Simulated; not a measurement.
# SbF6Fe, PBE: a self-consistent calculation at fixed positions

Program: an electronic-structure code (development build), plane waves with its own PAW datasets. The cell is a known structure type with other elements put in, then strained and with its atoms displaced. It was generated, and needn't be a real material.

## Input

Lengths are in Å, energies in eV and positions fractional. Keys for the starting density, mixing and convergence are left out.

```yaml
crystal:
  lattice:
    - [-0.005042, 3.918344, 3.979185]
    - [3.965813, -0.086166, 4.060308]
    - [3.943363, 3.977017, -0.063716]
  atoms:
    - { symbol: Sb, position: [0.982947, 0.01746, 0.002055] }
    - { symbol: F, position: [0.780528, 0.198871, 0.248231] }
    - { symbol: F, position: [0.179533, 0.756495, 0.296612] }
    - { symbol: F, position: [0.210581, 0.811837, 0.767042] }
    - { symbol: F, position: [0.794813, 0.19318, 0.795378] }
    - { symbol: F, position: [0.244997, 0.19495, 0.762463] }
    - { symbol: F, position: [0.759533, 0.773679, 0.253836] }
    - { symbol: Fe, position: [0.519498, 0.503257, 0.493585] }
kpoints:
  mp_grid: { grid: [4, 4, 4], shift: [0.0, 0.5, 0.0] }
magnetization:
  spin_polarized: false
scf:
  occupations: { method: fermi_dirac }
  lower_state_search: "off"
hamiltonian:
  pseudopotentials: { kind: paw }
  xc: pbe
basis:
  ecutwfc: 420
```

## Result

- Free energy: -15806.5668 eV per cell, -1975.8208 eV per atom (its zero depends on the PAW datasets)
- Energy extrapolated to zero smearing: -15806.4339 eV per cell
- Valence electrons: 73
- k-points at the start of the run: 32
- Spin: not polarised

Electrons near each atom are the smooth valence density's integral over a sphere (radii in Å: Sb 1.40, F 0.96, Fe 1.40). The spheres may overlap, only waves up to 11 Å⁻¹ are summed, and the values aren't ionic charges.

| Atom | Electrons |
|---|---|
| Sb 1 | 16.58 |
| F 2 | 6.90 |
| F 3 | 6.73 |
| F 4 | 6.87 |
| F 5 | 7.05 |
| F 6 | 6.83 |
| F 7 | 6.79 |
| Fe 8 | 15.12 |

Long-wave Fourier components of the smooth valence density, as its integral over the cell times exp(-iG·r), in electrons:

| h k l | d, Å | Re | Im |
|---|---|---|---|
| 0 1 0 | 4.690 | 7.63 | -0.25 |
| 0 0 1 | 4.655 | -1.33 | -0.80 |
| 1 0 0 | 4.567 | 5.51 | 3.16 |
| 1 1 1 | 4.559 | 5.49 | 1.05 |
| 1 1 0 | 4.050 | 35.6 | -0.06 |
| 1 0 1 | 3.989 | 36.3 | 1.22 |
| 0 1 1 | 3.957 | 35.8 | -1.08 |
| 0 1 -1 | 2.894 | 10.2 | -7.50 |
| 1 2 1 | 2.836 | 11.7 | -1.71 |
| 1 0 -1 | 2.824 | 7.65 | 1.57 |
| 1 -1 0 | 2.819 | 11.7 | -0.36 |
| 1 1 2 | 2.800 | 9.47 | 3.42 |
| 2 1 1 | 2.792 | 10.3 | -2.46 |
| 1 2 0 | 2.462 | -2.68 | -0.18 |

This state isn't known to be the ground state.
